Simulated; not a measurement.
# TbPd2Ge2, PBE with spin-orbit coupling: a self-consistent calculation at fixed positions

Program: an electronic-structure code (development build), plane waves with its own PAW datasets. The cell is a known structure type with other elements put in, then strained and with its atoms displaced. It was generated, and needn't be a real material.

## Input

Lengths are in Å, energies in eV and positions fractional. Keys for the starting density, mixing and convergence are left out.

```yaml
crystal:
  lattice:
    - [-0.217367, 4.229915, -0.07185]
    - [4.361, -0.217367, -0.028029]
    - [2.105611, 2.092904, -5.169617]
  atoms:
    - { symbol: Tb, position: [0.02871, 0.00625, 0.019901], spin: 6, spin_axis: [0.16478, 0.11783, 0.97927] }
    - { symbol: Pd, position: [0.778805, 0.25474, 0.518019], spin: 1, spin_axis: [0.16478, 0.11783, 0.97927] }
    - { symbol: Pd, position: [0.247525, 0.712923, 0.529587], spin: 1, spin_axis: [0.16478, 0.11783, 0.97927] }
    - { symbol: Ge, position: [0.352272, 0.406375, 0.257089] }
    - { symbol: Ge, position: [0.660461, 0.745762, 0.665249] }
kpoints:
  mp_grid: { grid: [5, 5, 4], shift: [0.5, 0.0, 0.5] }
magnetization:
  noncollinear: true
  spin_orbit: true
scf:
  occupations: { method: methfessel_paxton, width: 0.0802 }
hamiltonian:
  pseudopotentials: { kind: paw_fr }
  xc: pbe
basis:
  ecutwfc: 420
```

## Result

- Free energy: -32495.8555 eV per cell, -6499.1711 eV per atom (its zero depends on the PAW datasets)
- Energy extrapolated to zero smearing: -32495.8553 eV per cell
- Valence electrons: 83
- k-points at the start of the run: 100
- Spin: spinor wavefunctions
- Total spin moment of the cell: about (3.2, -1.8, 4.6) μB

Electrons near each atom are the smooth valence density's integral over a sphere (radii in Å: Tb 1.40, Pd 1.40, Ge 1.40). The spheres may overlap, only waves up to 11 Å⁻¹ are summed, and the values aren't ionic charges. The spin moments are the program's own, under a smooth weight round each atom that overlaps its neighbours', so an atom can show some of a neighbour's spin and they needn't add up to the total.

| Atom | Electrons | Spin moment (x, y, z), μB |
|---|---|---|
| Tb 1 | 16.65 | 2.98, -1.64, 4.33 |
| Pd 2 | 17.90 | 0.01, 0.00, 0.01 |
| Pd 3 | 17.72 | 0.01, 0.00, 0.01 |
| Ge 4 | 13.24 | 0.00, 0.00, 0.00 |
| Ge 5 | 14.06 | 0.00, 0.00, 0.00 |

Long-wave Fourier components of the smooth valence density, as its integral over the cell times exp(-iG·r), in electrons:

| h k l | d, Å | Re | Im |
|---|---|---|---|
| 0 0 1 | 5.117 | -21.6 | 0.98 |
| 0 1 1 | 4.021 | 1.10 | 1.22 |
| 0 1 0 | 3.976 | 0.63 | 4.00 |
| 1 0 1 | 3.944 | -2.18 | -6.54 |
| 1 0 0 | 3.848 | 3.62 | -2.17 |
| 1 -1 0 | 3.190 | 5.94 | 11.3 |
| 1 1 1 | 2.881 | 6.36 | -5.92 |
| 1 -1 1 | 2.725 | 25.1 | -14.3 |
| 0 1 2 | 2.704 | 24.9 | -2.61 |
| 1 0 2 | 2.697 | 25.1 | 2.67 |
| 1 -1 -1 | 2.689 | 28.3 | -1.66 |
| 0 1 -1 | 2.663 | 26.9 | -9.84 |
| 1 0 -1 | 2.607 | 23.6 | -5.49 |
| 0 0 2 | 2.558 | 15.8 | -15.3 |

This state isn't known to be the ground state. An open f shell has many self-consistent states, and a run often ends in a higher one.
